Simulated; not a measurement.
# DyO6C3H3Tb, PBE: a self-consistent calculation at fixed positions

Program: an electronic-structure code (development build), plane waves with its own PAW datasets. The cell is a crystal's, with a point defect. It was generated, and needn't be a real material.

## Input

Lengths are in Å, energies in eV and positions fractional. Keys for the starting density, mixing and convergence are left out.

```yaml
crystal:
  lattice:
    - [5.826592, 3.160706, 1.415163]
    - [-5.722102, 3.056278, 1.240963]
    - [-0.038192, -6.309054, 1.537549]
  atoms:
    - { symbol: Dy, position: [0.062995, 0.061234, 0.066056] }
    - { symbol: O, position: [0.185988, 0.178637, 0.78861] }
    - { symbol: O, position: [0.783775, 0.179084, 0.183082] }
    - { symbol: O, position: [0.178492, 0.78719, 0.183488] }
    - { symbol: O, position: [0.478645, 0.47956, 0.734824] }
    - { symbol: O, position: [0.72958, 0.479728, 0.478117] }
    - { symbol: O, position: [0.483193, 0.735778, 0.486649] }
    - { symbol: C, position: [0.46054, 0.456671, 0.920677] }
    - { symbol: C, position: [0.925697, 0.457433, 0.466315] }
    - { symbol: C, position: [0.462757, 0.922415, 0.456849] }
    - { symbol: H, position: [0.692985, 0.691369, 0.212997] }
    - { symbol: H, position: [0.208324, 0.688453, 0.688143] }
    - { symbol: H, position: [0.698145, 0.213593, 0.693906] }
    - { symbol: Tb, position: [0.211592, 0.563069, 0.917702] }
kpoints:
  mp_grid: { grid: [5, 5, 5], shift: [0.5, 0.0, 0.0] }
magnetization:
  spin_polarized: false
scf:
  occupations: { method: fermi_dirac }
  lower_state_search: "off"
hamiltonian:
  pseudopotentials: { kind: paw }
  xc: pbe
basis:
  ecutwfc: 420
```

## Result

- Free energy: -24745.7800 eV per cell, -1767.5557 eV per atom (its zero depends on the PAW datasets)
- Energy extrapolated to zero smearing: -24745.0617 eV per cell
- Valence electrons: 90
- k-points at the start of the run: 63
- Spin: not polarised

Electrons near each atom are the smooth valence density's integral over a sphere (radii in Å: Dy 1.40, O 0.95, C 1.06, H 0.66, Tb 1.40). The spheres may overlap, only waves up to 11 Å⁻¹ are summed, and the values aren't ionic charges.

| Atom | Electrons |
|---|---|
| Dy 1 | 17.72 |
| O 2 | 5.97 |
| O 3 | 5.80 |
| O 4 | 5.92 |
| O 5 | 5.87 |
| O 6 | 5.71 |
| O 7 | 5.78 |
| C 8 | 5.40 |
| C 9 | 4.81 |
| C 10 | 4.84 |
| H 11 | 0.82 |
| H 12 | 0.90 |
| H 13 | 0.87 |
| Tb 14 | 17.65 |

Long-wave Fourier components of the smooth valence density, as its integral over the cell times exp(-iG·r), in electrons:

| h k l | d, Å | Re | Im |
|---|---|---|---|
| 1 -1 0 | 5.771 | 5.84 | 12.5 |
| 1 0 -1 | 5.558 | 10.5 | -15.0 |
| 0 1 -1 | 5.467 | 5.42 | 13.2 |
| 0 0 1 | 3.892 | 17.0 | 1.22 |
| 1 0 0 | 3.864 | 8.19 | -18.9 |
| 0 1 0 | 3.781 | -7.13 | -0.12 |
| 2 -1 -1 | 3.309 | 10.9 | 5.71 |
| 1 -1 1 | 3.259 | 5.73 | 15.2 |
| 1 -2 1 | 3.251 | 11.9 | -0.96 |
| 1 -1 -1 | 3.196 | 15.7 | 1.28 |
| 1 1 -2 | 3.136 | 10.4 | 3.78 |
| 1 1 -1 | 3.062 | 23.8 | 20.2 |
| 2 -2 0 | 2.886 | 18.7 | -12.0 |
| 2 -1 0 | 2.839 | 11.7 | -6.59 |

This state isn't known to be the ground state.
